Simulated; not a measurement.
# ErAs, PBE: a self-consistent calculation at fixed positions

Program: an electronic-structure code (development build), plane waves with its own PAW datasets. The cell is a known structure type with other elements put in, then strained and with its atoms displaced. It was generated, and needn't be a real material.

## Input

Lengths are in Å, energies in eV and positions fractional. Keys for the starting density, mixing and convergence are left out.

```yaml
crystal:
  lattice:
    - [-0.042573, 3.013996, 2.998863]
    - [2.878921, 0.081443, 2.874847]
    - [2.985711, 2.99677, -0.025348]
  atoms:
    - { symbol: Er, position: [0.490857, 0.633999, 0.534809] }
    - { symbol: As, position: [0.986073, 0.01166, 0.065352] }
kpoints:
  mp_grid: { grid: [5, 6, 5], shift: [0.5, 0.5, 0.0] }
magnetization:
  spin_polarized: false
scf:
  occupations: { method: fermi_dirac }
  lower_state_search: "off"
hamiltonian:
  pseudopotentials: { kind: paw }
  xc: pbe
basis:
  ecutwfc: 420
```

## Result

- Free energy: -16944.2987 eV per cell, -8472.1494 eV per atom (its zero depends on the PAW datasets)
- Energy extrapolated to zero smearing: -16944.0288 eV per cell
- Valence electrons: 37
- k-points at the start of the run: 75
- Spin: not polarised

Electrons near each atom are the smooth valence density's integral over a sphere (radii in Å: Er 1.40, As 1.40). The spheres may overlap, only waves up to 11 Å⁻¹ are summed, and the values aren't ionic charges.

| Atom | Electrons |
|---|---|
| Er 1 | 20.00 |
| As 2 | 14.18 |

Long-wave Fourier components of the smooth valence density, as its integral over the cell times exp(-iG·r), in electrons:

| h k l | d, Å | Re | Im |
|---|---|---|---|
| 1 0 0 | 3.483 | -4.77 | 0.07 |
| 0 0 1 | 3.456 | -5.28 | -0.99 |
| 1 1 1 | 3.416 | 1.71 | 9.01 |
| 0 1 0 | 3.293 | 0.49 | 10.7 |
| 1 0 1 | 2.963 | 23.7 | -5.49 |
| 0 1 1 | 2.950 | 15.9 | -17.1 |
| 1 1 0 | 2.945 | 20.1 | -9.94 |
| 1 0 -1 | 2.140 | 17.2 | 6.62 |
| 2 1 1 | 2.126 | 13.6 | -11.2 |
| 1 1 2 | 2.115 | 8.93 | -15.7 |
| 1 -1 0 | 2.067 | 13.9 | 9.51 |
| 0 1 -1 | 2.054 | 15.5 | -3.75 |
| 1 2 1 | 2.033 | 3.63 | -13.3 |
| 2 1 0 | 1.816 | -0.51 | 6.69 |

This state isn't known to be the ground state.
